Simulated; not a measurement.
# Cs2Ge, a composed functional: a self-consistent calculation at fixed positions

Program: an electronic-structure code (development build), plane waves with its own PAW datasets. The cell is a known structure type with other elements put in, at an estimated volume. It was generated, and needn't be a real material.

## Input

Lengths are in Å, energies in eV and positions fractional. Keys for the starting density, mixing and convergence are left out.

```yaml
crystal:
  lattice:
    - [0.0, 3.678969, 3.678969]
    - [3.678969, 0.0, 3.678969]
    - [3.678969, 3.678969, 0.0]
  atoms:
    - { symbol: Cs, position: [0.25, 0.25, 0.25] }
    - { symbol: Cs, position: [0.75, 0.75, 0.75] }
    - { symbol: Ge, position: [0.0, 0.0, 0.0] }
kpoints:
  mp_grid: { grid: [4, 4, 4], shift: [0.0, 0.0, 0.0] }
magnetization:
  spin_polarized: false
scf:
  occupations: { method: tetrahedron }
  lower_state_search: "off"
hamiltonian:
  pseudopotentials: { kind: paw }
  xc: { exchange: r2scan, correlation: pbe }
basis:
  ecutwfc: 500
```

## Result

- Free energy: -15670.4672 eV per cell, -5223.4891 eV per atom (its zero depends on the PAW datasets)
- Valence electrons: 32
- k-points at the start of the run: 8
- Spin: not polarised

Electrons near each atom are the smooth valence density's integral over a sphere (radii in Å: Cs 1.40, Ge 1.40). The spheres may overlap, only waves up to 11 Å⁻¹ are summed, and the values aren't ionic charges.

| Atom | Electrons |
|---|---|
| Cs 1 | 6.76 |
| Cs 2 | 6.76 |
| Ge 3 | 12.94 |

Long-wave Fourier components of the smooth valence density, as its integral over the cell times exp(-iG·r), in electrons:

| h k l | d, Å | Re | Im |
|---|---|---|---|
| 0 0 1 | 4.248 | 11.6 | 0.00 |
| 0 1 0 | 4.248 | 11.6 | 0.00 |
| 1 0 0 | 4.248 | 11.6 | 0.00 |
| 1 1 1 | 4.248 | 11.6 | 0.00 |
| 0 1 1 | 3.679 | 2.47 | 0.00 |
| 1 0 1 | 3.679 | 2.47 | 0.00 |
| 1 1 0 | 3.679 | 2.47 | 0.00 |
| 0 1 -1 | 2.601 | 12.9 | 0.00 |
| 1 0 -1 | 2.601 | 12.9 | 0.00 |
| 1 1 2 | 2.601 | 12.9 | 0.00 |
| 1 2 1 | 2.601 | 12.9 | 0.00 |
| 1 -1 0 | 2.601 | 12.9 | 0.00 |
| 2 1 1 | 2.601 | 12.9 | 0.00 |
| 0 1 2 | 2.219 | 7.86 | 0.00 |

This state isn't known to be the ground state.
